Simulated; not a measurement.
# Cs2O, r2SCAN: a self-consistent calculation at fixed positions

Program: an electronic-structure code (development build), plane waves with its own PAW datasets. The cell matches entry 9009127 of the Crystallography Open Database, at 1.025 times its volume per atom.

## Input

Lengths are in Å, energies in eV and positions fractional. Keys for the starting density, mixing and convergence are left out.

```yaml
crystal:
  lattice:
    - [2.1455755, 1.23874721, 6.38228051]
    - [-2.1455755, 1.23874721, 6.38228051]
    - [0.0, -2.47749442, 6.38228051]
  atoms:
    - { symbol: Cs, position: [0.256, 0.256, 0.256] }
    - { symbol: Cs, position: [0.744, 0.744, 0.744] }
    - { symbol: O, position: [0.0, 0.0, 0.0] }
kpoints:
  mp_grid: { grid: [5, 5, 5], shift: [0.0, 0.0, 0.0] }
magnetization:
  spin_polarized: false
scf:
  occupations: { method: fermi_dirac }
  lower_state_search: "off"
hamiltonian:
  pseudopotentials: { kind: paw }
  xc: r2scan
basis:
  ecutwfc: 500
```

## Result

- Free energy: -11941.1646 eV per cell, -3980.3882 eV per atom (its zero depends on the PAW datasets)
- Energy extrapolated to zero smearing: -11941.1645 eV per cell
- Valence electrons: 24
- k-points at the start of the run: 19
- Spin: not polarised

Electrons near each atom are the smooth valence density's integral over a sphere (radii in Å: Cs 1.40, O 0.95). The spheres may overlap, only waves up to 11 Å⁻¹ are summed, and the values aren't ionic charges.

| Atom | Electrons |
|---|---|
| Cs 1 | 6.71 |
| Cs 2 | 6.71 |
| O 3 | 5.55 |

Long-wave Fourier components of the smooth valence density, as its integral over the cell times exp(-iG·r), in electrons:

| h k l | d, Å | Re | Im |
|---|---|---|---|
| 1 1 1 | 6.382 | 7.62 | 0.00 |
| 0 1 0 | 3.648 | 5.02 | 0.00 |
| 1 0 0 | 3.648 | 5.02 | 0.00 |
| 0 0 1 | 3.648 | 5.02 | 0.00 |
| 0 1 1 | 3.464 | -2.63 | 0.00 |
| 1 0 1 | 3.464 | -2.63 | 0.00 |
| 1 1 0 | 3.464 | -2.63 | 0.00 |
| 2 2 2 | 3.191 | -1.81 | 0.00 |
| 1 1 2 | 2.935 | 10.2 | 0.00 |
| 1 2 1 | 2.935 | 10.2 | 0.00 |
| 2 1 1 | 2.935 | 10.2 | 0.00 |
| 2 1 2 | 2.667 | 3.49 | 0.00 |
| 2 2 1 | 2.667 | 3.49 | 0.00 |
| 1 2 2 | 2.667 | 3.49 | 0.00 |

This state isn't known to be the ground state.
